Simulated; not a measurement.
# La2Fe4, a composed functional: a self-consistent calculation at fixed positions

Program: an electronic-structure code (development build), plane waves with its own PAW datasets. The cell is a known structure type with other elements put in, at an estimated volume. It was generated, and needn't be a real material.

## Input

Lengths are in Å, energies in eV and positions fractional. Keys for the starting density, mixing and convergence are left out.

```yaml
crystal:
  lattice:
    - [0.0, 3.83235, 3.83235]
    - [3.83235, 0.0, 3.83235]
    - [3.83235, 3.83235, 0.0]
  atoms:
    - { symbol: La, position: [0.0, 0.0, 0.0] }
    - { symbol: La, position: [0.25, 0.25, 0.25] }
    - { symbol: Fe, position: [0.625, 0.625, 0.625] }
    - { symbol: Fe, position: [0.125, 0.625, 0.625] }
    - { symbol: Fe, position: [0.625, 0.625, 0.125] }
    - { symbol: Fe, position: [0.625, 0.125, 0.625] }
kpoints:
  mp_grid: { grid: [4, 4, 4], shift: [0.0, 0.0, 0.0] }
magnetization:
  spin_polarized: false
scf:
  occupations: { method: gaussian, width: 0.0876 }
  lower_state_search: "off"
hamiltonian:
  pseudopotentials: { kind: paw }
  xc: { exchange: rpw86, correlation: none }
basis:
  ecutwfc: 420
```

## Result

- Free energy: -30332.3848 eV per cell, -5055.3975 eV per atom (its zero depends on the PAW datasets)
- Energy extrapolated to zero smearing: -30332.3469 eV per cell
- Valence electrons: 86
- k-points at the start of the run: 8
- Spin: not polarised

Electrons near each atom are the smooth valence density's integral over a sphere (radii in Å: La 1.40, Fe 1.40). The spheres may overlap, only waves up to 11 Å⁻¹ are summed, and the values aren't ionic charges.

| Atom | Electrons |
|---|---|
| La 1 | 8.37 |
| La 2 | 8.37 |
| Fe 3 | 15.56 |
| Fe 4 | 15.56 |
| Fe 5 | 15.56 |
| Fe 6 | 15.56 |

Long-wave Fourier components of the smooth valence density, as its integral over the cell times exp(-iG·r), in electrons:

| h k l | d, Å | Re | Im |
|---|---|---|---|
| 0 1 0 | 4.425 | -12.6 | 12.6 |
| 1 0 0 | 4.425 | -12.6 | 12.6 |
| 1 1 1 | 4.425 | -12.6 | -12.6 |
| 0 0 1 | 4.425 | -12.6 | 12.6 |
| 1 2 1 | 2.710 | 6.52 | 0.00 |
| 1 -1 0 | 2.710 | 6.52 | 0.00 |
| 2 1 1 | 2.710 | 6.52 | 0.00 |
| 0 1 -1 | 2.710 | 6.52 | 0.00 |
| 1 0 -1 | 2.710 | 6.52 | 0.00 |
| 1 1 2 | 2.710 | 6.52 | 0.00 |
| 0 2 1 | 2.311 | 15.8 | 15.8 |
| 1 2 0 | 2.311 | 15.8 | 15.8 |
| 1 -1 1 | 2.311 | 15.8 | -15.8 |
| 1 -1 -1 | 2.311 | 15.8 | 15.8 |

This state isn't known to be the ground state.
